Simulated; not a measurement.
# Co4Ge4TbCe3, PBE: a self-consistent calculation at fixed positions

Program: an electronic-structure code (development build), plane waves with its own PAW datasets. The cell is a crystal's, with a point defect. It was generated, and needn't be a real material.

## Input

Lengths are in Å, energies in eV and positions fractional. Keys for the starting density, mixing and convergence are left out.

```yaml
crystal:
  lattice:
    - [8.247148, -0.074495, 0.064574]
    - [-0.037247, 4.341648, 0.087472]
    - [0.053153, 0.144003, 7.277217]
  atoms:
    - { symbol: Co, position: [0.00135, 0.991601, 0.994876] }
    - { symbol: Co, position: [0.500812, 0.98339, 0.989069] }
    - { symbol: Co, position: [0.254493, 0.499817, 0.997892] }
    - { symbol: Co, position: [0.75204, 0.494072, 0.999306] }
    - { symbol: Ge, position: [0.998471, 0.505459, 0.840566] }
    - { symbol: Ge, position: [0.501272, 0.492268, 0.828705] }
    - { symbol: Ge, position: [0.251309, 0.021064, 0.165207] }
    - { symbol: Ge, position: [0.75533, 0.992215, 0.186658] }
    - { symbol: Tb, position: [0.994092, 0.495283, 0.340734] }
    - { symbol: Ce, position: [0.498971, 0.455821, 0.331975] }
    - { symbol: Ce, position: [0.249178, 0.980552, 0.676616] }
    - { symbol: Ce, position: [0.750193, 0.011154, 0.663497] }
kpoints:
  mp_grid: { grid: [3, 4, 3], shift: [0.5, 0.0, 0.0] }
magnetization:
  spin_polarized: false
scf:
  occupations: { method: fermi_dirac }
  lower_state_search: "off"
hamiltonian:
  pseudopotentials: { kind: paw }
  xc: pbe
basis:
  ecutwfc: 420
```

## Result

- Free energy: -67355.2949 eV per cell, -5612.9412 eV per atom (its zero depends on the PAW datasets)
- Energy extrapolated to zero smearing: -67354.4107 eV per cell
- Valence electrons: 179
- k-points at the start of the run: 19
- Spin: not polarised

Electrons near each atom are the smooth valence density's integral over a sphere (radii in Å: Co 1.39, Ge 1.40, Tb 1.40, Ce 1.40). The spheres may overlap, only waves up to 11 Å⁻¹ are summed, and the values aren't ionic charges.

| Atom | Electrons |
|---|---|
| Co 1 | 16.71 |
| Co 2 | 16.68 |
| Co 3 | 16.73 |
| Co 4 | 16.68 |
| Ge 5 | 13.19 |
| Ge 6 | 13.15 |
| Ge 7 | 13.10 |
| Ge 8 | 13.04 |
| Tb 9 | 16.83 |
| Ce 10 | 9.32 |
| Ce 11 | 9.32 |
| Ce 12 | 9.32 |

Long-wave Fourier components of the smooth valence density, as its integral over the cell times exp(-iG·r), in electrons:

| h k l | d, Å | Re | Im |
|---|---|---|---|
| 1 0 0 | 8.245 | 7.25 | 0.77 |
| 0 0 1 | 7.272 | 65.4 | -4.51 |
| 1 0 1 | 5.497 | -2.13 | -9.46 |
| 1 0 -1 | 5.412 | -5.11 | 4.74 |
| 0 1 0 | 4.338 | -7.20 | -1.43 |
| 2 0 0 | 4.123 | 7.24 | 2.86 |
| 1 -1 0 | 3.868 | -6.67 | -2.20 |
| 1 1 0 | 3.811 | -7.15 | 0.96 |
| 0 1 1 | 3.793 | -0.11 | -7.18 |
| 0 1 -1 | 3.662 | 5.63 | 11.5 |
| 0 0 2 | 3.636 | 16.2 | 12.0 |
| 2 0 1 | 3.611 | -1.31 | 12.4 |
| 2 0 -1 | 3.563 | -4.79 | -11.3 |
| 1 -1 -1 | 3.456 | 4.70 | -3.86 |

This state isn't known to be the ground state.
